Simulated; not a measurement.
# Ge2Lu2Au2, a composed functional: a self-consistent calculation at fixed positions

Program: an electronic-structure code (development build), plane waves with its own PAW datasets. The cell is strained, with displaced atoms. It was generated, and needn't be a real material.

## Input

Lengths are in Å, energies in eV and positions fractional. Keys for the starting density, mixing and convergence are left out.

```yaml
crystal:
  lattice:
    - [4.331717, 0.073787, 0.012052]
    - [-2.101957, 3.691152, 0.022685]
    - [0.019586, 0.053875, 7.015727]
  atoms:
    - { symbol: Ge, position: [0.309433, 0.686172, 0.241455] }
    - { symbol: Ge, position: [0.706683, 0.354391, 0.782407] }
    - { symbol: Lu, position: [0.047487, 0.00747, 0.994432] }
    - { symbol: Lu, position: [0.978599, 0.086719, 0.473171] }
    - { symbol: Au, position: [0.3039, 0.741093, 0.681383] }
    - { symbol: Au, position: [0.68832, 0.287997, 0.194632] }
kpoints:
  mp_grid: { grid: [5, 5, 3], shift: [0.0, 0.5, 0.0] }
magnetization:
  spin_polarized: false
scf:
  occupations: { method: gaussian, width: 0.121 }
  lower_state_search: "off"
hamiltonian:
  pseudopotentials: { kind: paw }
  xc: { exchange: rpw86, correlation: vwn5 }
basis:
  ecutwfc: 420
```

## Result

- Free energy: -65143.6550 eV per cell, -10857.2758 eV per atom (its zero depends on the PAW datasets)
- Energy extrapolated to zero smearing: -65143.6526 eV per cell
- Valence electrons: 116
- k-points at the start of the run: 38
- Spin: not polarised

Electrons near each atom are the smooth valence density's integral over a sphere (radii in Å: Ge 1.40, Lu 1.40, Au 1.40). The spheres may overlap, only waves up to 11 Å⁻¹ are summed, and the values aren't ionic charges.

| Atom | Electrons |
|---|---|
| Ge 1 | 13.56 |
| Ge 2 | 13.38 |
| Lu 3 | 23.07 |
| Lu 4 | 23.05 |
| Au 5 | 18.18 |
| Au 6 | 18.31 |

Long-wave Fourier components of the smooth valence density, as the integral over the cell of the density times exp(-iG·r), in electrons:

| h k l | d, Å | Re | Im |
|---|---|---|---|
| 0 0 1 | 7.015 | 2.28 | -3.80 |
| 1 0 0 | 3.800 | 20.8 | -3.03 |
| 0 1 0 | 3.726 | 20.7 | -9.08 |
| 1 -1 0 | 3.689 | -4.58 | 3.42 |
| 0 0 2 | 3.507 | -2.76 | -7.96 |
| 1 0 1 | 3.359 | 2.33 | 2.16 |
| 1 0 -1 | 3.325 | -4.30 | 3.55 |
| 0 1 1 | 3.312 | -6.64 | -4.19 |
| 0 1 -1 | 3.270 | 7.80 | -0.30 |
| 1 -1 -1 | 3.270 | -2.51 | -20.1 |
| 1 -1 1 | 3.261 | 9.34 | -22.9 |
| 1 0 2 | 2.594 | 34.2 | 7.28 |
| 0 1 2 | 2.574 | 46.4 | -3.47 |
| 1 0 -2 | 2.562 | 45.6 | -13.6 |

This state isn't known to be the ground state.
